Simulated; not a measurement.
# Mg2, a composed functional: a self-consistent calculation at fixed positions

Program: an electronic-structure code (development build), plane waves with its own PAW datasets. The cell matches entry 9013060 of the Crystallography Open Database, at 1.000 times its volume per atom.

## Input

Lengths are in Å, energies in eV and positions fractional. Keys for the starting density, mixing and convergence are left out.

```yaml
crystal:
  lattice:
    - [1.621016, 2.807678, 0.0]
    - [-1.621016, 2.807678, 0.0]
    - [0.0, 0.0, 5.266352]
  atoms:
    - { symbol: Mg, position: [0.33333, 0.33334, 0.25] }
    - { symbol: Mg, position: [0.66666, 0.66667, 0.75] }
kpoints:
  mp_grid: { grid: [6, 6, 4], shift: [0.0, 0.0, 0.5] }
magnetization:
  spin_polarized: false
scf:
  occupations: { method: fermi_dirac }
  lower_state_search: "off"
hamiltonian:
  pseudopotentials: { kind: paw }
  xc: { exchange: { pbe: 0.41, rpbe: 0.59 }, correlation: pbesol }
basis:
  ecutwfc: 420
```

## Result

- Free energy: -3854.6676 eV per cell, -1927.3338 eV per atom (its zero depends on the PAW datasets)
- Energy extrapolated to zero smearing: -3854.6446 eV per cell
- Valence electrons: 20
- k-points at the start of the run: 14
- Spin: not polarised

Electrons near each atom are the smooth valence density's integral over a sphere (radii in Å: Mg 1.40). The spheres may overlap, only waves up to 11 Å⁻¹ are summed, and the values aren't ionic charges.

| Atom | Electrons |
|---|---|
| Mg 1 | 8.85 |
| Mg 2 | 8.85 |

Long-wave Fourier components of the smooth valence density, as its integral over the cell times exp(-iG·r), in electrons:

| h k l | d, Å | Re | Im |
|---|---|---|---|
| 1 1 0 | 2.808 | -6.86 | 0.00 |
| 0 1 0 | 2.808 | -6.86 | 0.00 |
| 1 0 0 | 2.808 | -6.86 | 0.00 |
| 0 0 2 | 2.633 | -13.3 | 0.00 |
| 1 1 1 | 2.478 | 11.1 | 0.00 |
| 1 1 -1 | 2.478 | -11.1 | 0.00 |
| 0 1 1 | 2.478 | -11.1 | 0.00 |
| 0 1 -1 | 2.478 | 11.1 | 0.00 |
| 1 0 1 | 2.478 | -11.1 | 0.00 |
| 1 0 -1 | 2.478 | 11.1 | 0.00 |
| 1 1 2 | 1.921 | 5.64 | 0.00 |
| 1 1 -2 | 1.921 | 5.64 | 0.00 |
| 0 1 2 | 1.921 | 5.64 | 0.00 |
| 0 1 -2 | 1.921 | 5.64 | 0.00 |

This state isn't known to be the ground state.
